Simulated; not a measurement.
# Mo2Se4, PBE: a self-consistent calculation at fixed positions

Program: an electronic-structure code (development build), plane waves with its own PAW datasets. The cell is a slab in vacuum. It was generated, and needn't be a real material.

## Input

Lengths are in Å, energies in eV and positions fractional. Keys for the starting density, mixing and convergence are left out.

```yaml
crystal:
  lattice:
    - [6.848629, 0.0, 0.0]
    - [0.819146, -3.209799, 0.0]
    - [0.0, 0.0, 14.221482]
  atoms:
    - { symbol: Mo, position: [0.976882, 0.885761, 0.062446] }
    - { symbol: Mo, position: [0.905763, 0.404422, 0.243965] }
    - { symbol: Se, position: [0.732318, 0.469, 0.10138] }
    - { symbol: Se, position: [0.665963, 0.028481, 0.295899] }
    - { symbol: Se, position: [0.217033, 0.217199, 0.141252] }
    - { symbol: Se, position: [0.146064, 0.778884, 0.313832] }
kpoints:
  mp_grid: { grid: [3, 6, 1], shift: [0.0, 0.5, 0.0] }
magnetization:
  spin_polarized: false
scf:
  occupations: { method: fermi_dirac }
  lower_state_search: "off"
hamiltonian:
  pseudopotentials: { kind: paw }
  xc: pbe
basis:
  ecutwfc: 420
```

## Result

- Free energy: -31787.7832 eV per cell, -5297.9639 eV per atom (its zero depends on the PAW datasets)
- Energy extrapolated to zero smearing: -31787.7107 eV per cell
- Valence electrons: 92
- k-points at the start of the run: 9
- Spin: not polarised

Electrons near each atom are the smooth valence density's integral over a sphere (radii in Å: Mo 1.40, Se 1.40). The spheres may overlap, only waves up to 11 Å⁻¹ are summed, and the values aren't ionic charges.

| Atom | Electrons |
|---|---|
| Mo 1 | 12.79 |
| Mo 2 | 13.04 |
| Se 3 | 15.50 |
| Se 4 | 15.15 |
| Se 5 | 15.13 |
| Se 6 | 15.05 |

Long-wave Fourier components of the smooth valence density, as its integral over the cell times exp(-iG·r), in electrons:

| h k l | d, Å | Re | Im |
|---|---|---|---|
| 0 0 1 | 14.222 | 24.9 | -69.7 |
| 0 0 2 | 7.111 | -24.9 | -19.7 |
| 1 0 0 | 6.636 | 25.0 | 9.80 |
| 1 0 1 | 6.013 | 16.6 | -11.4 |
| 1 0 -1 | 6.013 | 4.12 | 22.1 |
| 1 0 2 | 4.851 | 0.43 | -8.11 |
| 1 0 -2 | 4.851 | -5.26 | 6.85 |
| 0 0 3 | 4.740 | 9.15 | -4.72 |
| 1 0 3 | 3.857 | 1.73 | 3.29 |
| 1 0 -3 | 3.857 | 4.42 | 7.80 |
| 0 0 4 | 3.555 | -7.66 | -32.6 |
| 2 0 0 | 3.318 | -19.1 | -18.0 |
| 2 0 1 | 3.231 | -21.3 | 21.3 |
| 2 0 -1 | 3.231 | 10.8 | -11.8 |

This state isn't known to be the ground state.
